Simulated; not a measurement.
# I2Tm2O2Mg, PBE: a self-consistent calculation at fixed positions

Program: an electronic-structure code (development build), plane waves with its own PAW datasets. The cell is a crystal's, with a point defect. It was generated, and needn't be a real material.

## Input

Lengths are in Å, energies in eV and positions fractional. Keys for the starting density, mixing and convergence are left out.

```yaml
crystal:
  lattice:
    - [3.975286, -0.026528, 0.057977]
    - [-0.026528, 4.161221, -0.082208]
    - [0.136717, -0.193856, 9.584285]
  atoms:
    - { symbol: I, position: [0.026895, 0.500925, 0.699821] }
    - { symbol: I, position: [0.497536, 0.995916, 0.325104] }
    - { symbol: Tm, position: [0.984309, 0.512818, 0.131669] }
    - { symbol: Tm, position: [0.481448, 0.024666, 0.871091] }
    - { symbol: O, position: [0.987151, 0.016811, 0.006283] }
    - { symbol: O, position: [0.530487, 0.512695, 0.99509] }
    - { symbol: Mg, position: [0.947392, 0.066877, 0.509979] }
kpoints:
  mp_grid: { grid: [5, 4, 2], shift: [0.5, 0.5, 0.5] }
magnetization:
  spin_polarized: false
scf:
  occupations: { method: fermi_dirac }
  lower_state_search: "off"
hamiltonian:
  pseudopotentials: { kind: paw }
  xc: pbe
basis:
  ecutwfc: 420
```

## Result

- Free energy: -43914.0221 eV per cell, -6273.4317 eV per atom (its zero depends on the PAW datasets)
- Energy extrapolated to zero smearing: -43913.6200 eV per cell
- Valence electrons: 102
- k-points at the start of the run: 20
- Spin: not polarised

Electrons near each atom are the smooth valence density's integral over a sphere (radii in Å: I 1.40, Tm 1.40, O 0.95, Mg 1.40). The spheres may overlap, only waves up to 11 Å⁻¹ are summed, and the values aren't ionic charges.

| Atom | Electrons |
|---|---|
| I 1 | 15.20 |
| I 2 | 15.20 |
| Tm 3 | 20.88 |
| Tm 4 | 20.88 |
| O 5 | 5.60 |
| O 6 | 5.62 |
| Mg 7 | 9.07 |

Long-wave Fourier components of the smooth valence density, as its integral over the cell times exp(-iG·r), in electrons:

| h k l | d, Å | Re | Im |
|---|---|---|---|
| 0 0 1 | 9.576 | 20.1 | 1.26 |
| 0 0 2 | 4.788 | -1.96 | 1.85 |
| 0 1 0 | 4.159 | 7.08 | -4.37 |
| 1 0 0 | 3.974 | 7.33 | 1.39 |
| 0 1 -1 | 3.871 | -12.2 | -1.66 |
| 0 1 1 | 3.760 | -5.21 | 5.64 |
| 1 0 1 | 3.708 | -1.28 | -4.43 |
| 1 0 -1 | 3.634 | -9.83 | 3.19 |
| 0 1 -2 | 3.203 | 6.29 | -49.2 |
| 0 0 3 | 3.192 | -3.75 | -2.74 |
| 1 0 2 | 3.102 | 6.83 | -42.9 |
| 0 1 2 | 3.080 | 12.4 | 41.6 |
| 1 0 -2 | 3.016 | 1.25 | 52.0 |
| 1 -1 0 | 2.891 | -35.7 | -0.09 |

This state isn't known to be the ground state.
